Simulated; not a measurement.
# TmHg, PBE: a self-consistent calculation at fixed positions

Program: an electronic-structure code (development build), plane waves with its own PAW datasets. The cell matches entry 1523867 of the Crystallography Open Database, at 1.035 times its volume per atom.

## Input

Lengths are in Å, energies in eV and positions fractional. Keys for the starting density, mixing and convergence are left out.

```yaml
crystal:
  lattice:
    - [3.67391, 0.0, 0.0]
    - [0.0, 3.67391, 0.0]
    - [0.0, 0.0, 3.67391]
  atoms:
    - { symbol: Tm, position: [0.5, 0.5, 0.5] }
    - { symbol: Hg, position: [0.0, 0.0, 0.0] }
kpoints:
  mp_grid: { grid: [5, 5, 5], shift: [0.0, 0.0, 0.0] }
magnetization:
  spin_polarized: false
scf:
  occupations: { method: fermi_dirac }
  lower_state_search: "off"
hamiltonian:
  pseudopotentials: { kind: paw }
  xc: pbe
basis:
  ecutwfc: 420
```

## Result

- Free energy: -26726.0547 eV per cell, -13363.0274 eV per atom (its zero depends on the PAW datasets)
- Energy extrapolated to zero smearing: -26725.8689 eV per cell
- Valence electrons: 43
- k-points at the start of the run: 10
- Spin: not polarised

Electrons near each atom are the smooth valence density's integral over a sphere (radii in Å: Tm 1.40, Hg 1.40). The spheres may overlap, only waves up to 11 Å⁻¹ are summed, and the values aren't ionic charges.

| Atom | Electrons |
|---|---|
| Tm 1 | 20.90 |
| Hg 2 | 18.65 |

Long-wave Fourier components of the smooth valence density, as its integral over the cell times exp(-iG·r), in electrons:

| h k l | d, Å | Re | Im |
|---|---|---|---|
| 0 0 1 | 3.674 | -3.00 | 0.00 |
| 0 1 0 | 3.674 | -3.00 | 0.00 |
| 1 0 0 | 3.674 | -3.00 | 0.00 |
| 0 1 1 | 2.598 | 25.3 | 0.00 |
| 0 1 -1 | 2.598 | 25.3 | 0.00 |
| 1 0 1 | 2.598 | 25.3 | 0.00 |
| 1 0 -1 | 2.598 | 25.3 | 0.00 |
| 1 1 0 | 2.598 | 25.3 | 0.00 |
| 1 -1 0 | 2.598 | 25.3 | 0.00 |
| 1 1 1 | 2.121 | -4.03 | 0.00 |
| 1 1 -1 | 2.121 | -4.03 | 0.00 |
| 1 -1 1 | 2.121 | -4.03 | 0.00 |
| 1 -1 -1 | 2.121 | -4.03 | 0.00 |
| 0 0 2 | 1.837 | 17.4 | 0.00 |

This state isn't known to be the ground state.
